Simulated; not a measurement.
# Er2As2O8, r2SCAN: a self-consistent calculation at fixed positions

Program: an electronic-structure code (development build), plane waves with its own PAW datasets. The cell is a known structure type with other elements put in, at an estimated volume. It was generated, and needn't be a real material.

## Input

Lengths are in Å, energies in eV and positions fractional. Keys for the starting density, mixing and convergence are left out.

```yaml
crystal:
  lattice:
    - [-3.45268725, 3.45268725, 3.02924825]
    - [3.45268725, -3.45268725, 3.02924825]
    - [3.45268725, 3.45268725, -3.02924825]
  atoms:
    - { symbol: Er, position: [0.875, 0.125, 0.75] }
    - { symbol: Er, position: [0.125, 0.875, 0.25] }
    - { symbol: As, position: [0.625, 0.375, 0.25] }
    - { symbol: As, position: [0.375, 0.625, 0.75] }
    - { symbol: O, position: [0.6435, 0.216, 0.4275] }
    - { symbol: O, position: [0.216, 0.2885, 0.5725] }
    - { symbol: O, position: [0.2885, 0.216, 0.0725] }
    - { symbol: O, position: [0.216, 0.6435, 0.9275] }
    - { symbol: O, position: [0.3565, 0.784, 0.5725] }
    - { symbol: O, position: [0.784, 0.3565, 0.0725] }
    - { symbol: O, position: [0.7115, 0.784, 0.9275] }
    - { symbol: O, position: [0.784, 0.7115, 0.4275] }
kpoints:
  mp_grid: { grid: [4, 4, 4], shift: [0.5, 0.5, 0.5] }
magnetization:
  spin_polarized: false
scf:
  occupations: { method: fermi_dirac, width: 0.0471 }
  lower_state_search: standard
hamiltonian:
  pseudopotentials: { kind: paw }
  xc: r2scan
basis:
  ecutwfc: 500
```

## Result

- Free energy: -38475.3294 eV per cell, -3206.2775 eV per atom (its zero depends on the PAW datasets)
- Energy extrapolated to zero smearing: -38475.1645 eV per cell
- Valence electrons: 122
- k-points at the start of the run: 32 (the crystal's symmetry wasn't imposed)
- Spin: not polarised

Electrons near each atom are the smooth valence density's integral over a sphere (radii in Å: Er 1.40, As 1.40, O 0.95). The spheres may overlap, only waves up to 11 Å⁻¹ are summed, and the values aren't ionic charges.

| Atom | Electrons |
|---|---|
| Er 1 | 19.89 |
| Er 2 | 19.89 |
| As 3 | 19.15 |
| As 4 | 19.15 |
| O 5 | 6.03 |
| O 6 | 6.03 |
| O 7 | 6.03 |
| O 8 | 6.03 |
| O 9 | 6.03 |
| O 10 | 6.03 |
| O 11 | 6.03 |
| O 12 | 6.03 |

Long-wave Fourier components of the smooth valence density, as its integral over the cell times exp(-iG·r), in electrons:

| h k l | d, Å | Re | Im |
|---|---|---|---|
| 0 1 0 | 4.554 | 3.34 | -0.01 |
| 0 1 -1 | 4.554 | -3.34 | 0.01 |
| 1 0 0 | 4.554 | 3.34 | -0.01 |
| 1 0 -1 | 4.554 | 3.34 | -0.01 |
| 1 -1 -1 | 3.453 | 59.9 | 0.00 |
| 1 -1 1 | 3.453 | -59.9 | 0.00 |
| 0 1 1 | 2.751 | -3.48 | 0.02 |
| 0 1 -2 | 2.751 | 3.48 | -0.02 |
| 1 0 1 | 2.751 | 3.48 | -0.02 |
| 1 0 -2 | 2.751 | 3.48 | -0.02 |
| 1 -2 0 | 2.751 | 3.48 | 0.02 |
| 1 -2 1 | 2.751 | 3.48 | 0.02 |
| 2 -1 0 | 2.751 | 3.48 | -0.02 |
| 2 -1 -1 | 2.751 | -3.48 | 0.02 |

This state isn't known to be the ground state.
